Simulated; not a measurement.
# AuLi2Sb, a composed functional: a self-consistent calculation at fixed positions

Program: an electronic-structure code (development build), plane waves with its own PAW datasets. The cell matches entry 1510216 of the Crystallography Open Database, at 1.034 times its volume per atom.

## Input

Lengths are in Å, energies in eV and positions fractional. Keys for the starting density, mixing and convergence are left out.

```yaml
crystal:
  lattice:
    - [0.0, 3.2570188, 3.2570188]
    - [3.2570188, 0.0, 3.2570188]
    - [3.2570188, 3.2570188, 0.0]
  atoms:
    - { symbol: Au, position: [0.75, 0.75, 0.75] }
    - { symbol: Li, position: [0.5, 0.5, 0.5] }
    - { symbol: Sb, position: [0.0, 0.0, 0.0] }
    - { symbol: Li, position: [0.25, 0.25, 0.25] }
kpoints:
  mp_grid: { grid: [5, 5, 5], shift: [0.0, 0.0, 0.0] }
magnetization:
  spin_polarized: false
scf:
  occupations: { method: methfessel_paxton, width: 0.0664 }
  lower_state_search: "off"
hamiltonian:
  pseudopotentials: { kind: paw }
  xc:
    exchange: { pbe: { weight: 1.0, kappa: 1.223, mu: 0.2391 } }
    correlation: lyp
basis:
  ecutwfc: 420
```

## Result

- Free energy: -20094.7870 eV per cell, -5023.6968 eV per atom (its zero depends on the PAW datasets)
- Energy extrapolated to zero smearing: -20094.7868 eV per cell
- Valence electrons: 40
- k-points at the start of the run: 10
- Spin: not polarised

Electrons near each atom are the smooth valence density's integral over a sphere (radii in Å: Au 1.40, Li 1.40, Sb 1.40). The spheres may overlap, only waves up to 11 Å⁻¹ are summed, and the values aren't ionic charges.

| Atom | Electrons |
|---|---|
| Au 1 | 17.93 |
| Li 2 | 2.67 |
| Sb 3 | 13.26 |
| Li 4 | 2.71 |

Long-wave Fourier components of the smooth valence density, as its integral over the cell times exp(-iG·r), in electrons:

| h k l | d, Å | Re | Im |
|---|---|---|---|
| 0 0 1 | 3.761 | 8.43 | 11.8 |
| 0 1 0 | 3.761 | 8.43 | 11.8 |
| 1 0 0 | 3.761 | 8.43 | 11.8 |
| 1 1 1 | 3.761 | 8.43 | -11.8 |
| 0 1 1 | 3.257 | -3.03 | 0.00 |
| 1 0 1 | 3.257 | -3.03 | 0.00 |
| 1 1 0 | 3.257 | -3.03 | 0.00 |
| 1 2 1 | 2.303 | 18.7 | 0.00 |
| 2 1 1 | 2.303 | 18.7 | 0.00 |
| 0 1 -1 | 2.303 | 18.7 | 0.00 |
| 1 0 -1 | 2.303 | 18.7 | 0.00 |
| 1 1 2 | 2.303 | 18.7 | 0.00 |
| 1 -1 0 | 2.303 | 18.7 | 0.00 |
| 1 1 -1 | 1.964 | 4.22 | 5.30 |

This state isn't known to be the ground state.
